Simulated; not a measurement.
# Tb2Rh2, PBE: a self-consistent calculation at fixed positions

Program: an electronic-structure code (development build), plane waves with its own PAW datasets. The cell is a known structure type with other elements put in, at an estimated volume. It was generated, and needn't be a real material.

## Input

Lengths are in Å, energies in eV and positions fractional. Keys for the starting density, mixing and convergence are left out.

```yaml
crystal:
  lattice:
    - [3.43188695, 3.43188695, 0.0]
    - [0.0, 3.43188695, 3.43188695]
    - [3.43188695, 0.0, 3.43188695]
  atoms:
    - { symbol: Tb, position: [0.0, 0.0, 0.0] }
    - { symbol: Tb, position: [0.5, 0.5, 0.5] }
    - { symbol: Rh, position: [0.25, 0.25, 0.25] }
    - { symbol: Rh, position: [0.75, 0.75, 0.75] }
kpoints:
  mp_grid: { grid: [5, 5, 5], shift: [0.0, 0.0, 0.0] }
magnetization:
  spin_polarized: true
scf:
  occupations: { method: methfessel_paxton, width: 0.0304 }
hamiltonian:
  pseudopotentials: { kind: paw }
  xc: pbe
basis:
  ecutwfc: 420
```

## Result

- Free energy: -32696.2475 eV per cell, -8174.0619 eV per atom (its zero depends on the PAW datasets)
- Energy extrapolated to zero smearing: -32696.2476 eV per cell
- Valence electrons: 72
- k-points at the start of the run: 63 (the crystal's symmetry wasn't imposed)
- Spin: collinear
- Total spin moment of the cell: about 11.8 μB

Electrons near each atom are the smooth valence density's integral over a sphere (radii in Å: Tb 1.40, Rh 1.40). The spheres may overlap, only waves up to 11 Å⁻¹ are summed, and the values aren't ionic charges. The spin moments are the program's own, from other spheres that don't overlap.

| Atom | Electrons | Spin moment, μB |
|---|---|---|
| Tb 1 | 16.87 | 5.90 |
| Tb 2 | 16.87 | 5.90 |
| Rh 3 | 16.22 | -0.06 |
| Rh 4 | 16.22 | -0.06 |

Long-wave Fourier components of the smooth valence density, as its integral over the cell times exp(-iG·r), in electrons:

| h k l | d, Å | Re | Im |
|---|---|---|---|
| 0 1 1 | 3.432 | 1.56 | 0.00 |
| 1 0 1 | 3.432 | 1.56 | 0.00 |
| 1 1 0 | 3.432 | 1.56 | 0.00 |
| 0 1 -1 | 2.427 | 36.4 | 0.00 |
| 1 0 -1 | 2.427 | 36.4 | 0.00 |
| 1 1 2 | 2.427 | 36.4 | 0.00 |
| 1 2 1 | 2.427 | 36.4 | 0.00 |
| 1 -1 0 | 2.427 | 36.4 | 0.00 |
| 2 1 1 | 2.427 | 36.4 | 0.00 |
| 0 0 2 | 1.981 | 2.05 | 0.00 |
| 0 2 0 | 1.981 | 2.08 | 0.00 |
| 2 0 0 | 1.981 | 2.05 | 0.00 |
| 2 2 2 | 1.981 | 2.05 | 0.00 |
| 0 2 2 | 1.716 | 22.1 | 0.00 |

This state isn't known to be the ground state. An open f shell has many self-consistent states, and a run often ends in a higher one.
